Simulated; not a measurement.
# Yb4Se8Si4, a composed functional: a self-consistent calculation at fixed positions

Program: an electronic-structure code (development build), plane waves with its own PAW datasets. The cell is a known structure type with other elements put in, at an estimated volume. It was generated, and needn't be a real material.

## Input

Lengths are in Å, energies in eV and positions fractional. Keys for the starting density, mixing and convergence are left out.

```yaml
crystal:
  lattice:
    - [7.00023854, 0.0, 0.0]
    - [0.0, 8.43983605, 0.0]
    - [0.0, 0.0, 6.6959244]
  atoms:
    - { symbol: Yb, position: [0.41, 0.878, 0.118] }
    - { symbol: Yb, position: [0.59, 0.122, 0.618] }
    - { symbol: Yb, position: [0.09, 0.378, 0.618] }
    - { symbol: Yb, position: [0.91, 0.622, 0.118] }
    - { symbol: Se, position: [0.9064, 0.6348, 0.5064] }
    - { symbol: Se, position: [0.0936, 0.3652, 0.0064] }
    - { symbol: Se, position: [0.5936, 0.1348, 0.0064] }
    - { symbol: Se, position: [0.4064, 0.8652, 0.5064] }
    - { symbol: Se, position: [0.0661, 0.8814, 0.9907] }
    - { symbol: Se, position: [0.9339, 0.1186, 0.4907] }
    - { symbol: Se, position: [0.4339, 0.3814, 0.4907] }
    - { symbol: Se, position: [0.5661, 0.6186, 0.9907] }
    - { symbol: Si, position: [0.073, 0.8741, 0.6229] }
    - { symbol: Si, position: [0.927, 0.1259, 0.1229] }
    - { symbol: Si, position: [0.427, 0.3741, 0.1229] }
    - { symbol: Si, position: [0.573, 0.6259, 0.6229] }
kpoints:
  mp_grid: { grid: [3, 2, 3], shift: [0.0, 0.5, 0.0] }
magnetization:
  spin_polarized: false
scf:
  occupations: { method: fermi_dirac }
  lower_state_search: standard
hamiltonian:
  pseudopotentials: { kind: paw }
  xc: { exchange: r2scan, correlation: pbe }
basis:
  ecutwfc: 500
```

## Result

- Free energy: -101598.7151 eV per cell, -6349.9197 eV per atom (its zero depends on the PAW datasets)
- Energy extrapolated to zero smearing: -101598.5955 eV per cell
- Valence electrons: 240
- k-points at the start of the run: 4
- Spin: not polarised

Electrons near each atom are the smooth valence density's integral over a sphere (radii in Å: Yb 1.40, Se 1.40, Si 1.40). The spheres may overlap, only waves up to 11 Å⁻¹ are summed, and the values aren't ionic charges.

| Atom | Electrons |
|---|---|
| Yb 1 | 22.34 |
| Yb 2 | 22.34 |
| Yb 3 | 22.34 |
| Yb 4 | 22.34 |
| Se 5 | 15.33 |
| Se 6 | 15.33 |
| Se 7 | 15.33 |
| Se 8 | 15.33 |
| Se 9 | 15.38 |
| Se 10 | 15.38 |
| Se 11 | 15.38 |
| Se 12 | 15.38 |
| Si 13 | 3.24 |
| Si 14 | 3.24 |
| Si 15 | 3.24 |
| Si 16 | 3.24 |

Long-wave Fourier components of the smooth valence density, as its integral over the cell times exp(-iG·r), in electrons:

| h k l | d, Å | Re | Im |
|---|---|---|---|
| 1 1 0 | 5.388 | -37.3 | 0.00 |
| 1 -1 0 | 5.388 | -37.3 | 0.00 |
| 0 1 1 | 5.246 | 29.9 | 33.2 |
| 0 1 -1 | 5.246 | -29.9 | 33.2 |
| 0 2 0 | 4.220 | 0.55 | 0.00 |
| 1 1 1 | 4.198 | -16.8 | -16.5 |
| 1 1 -1 | 4.198 | 16.8 | -16.5 |
| 1 -1 1 | 4.198 | -16.8 | -16.5 |
| 1 -1 -1 | 4.198 | 16.8 | -16.5 |
| 1 2 0 | 3.614 | 88.1 | 0.00 |
| 1 -2 0 | 3.614 | -88.1 | 0.00 |
| 2 0 0 | 3.500 | 84.7 | 0.00 |
| 0 0 2 | 3.348 | 99.6 | -73.2 |
| 2 1 0 | 3.233 | -49.1 | 0.00 |

This state isn't known to be the ground state.
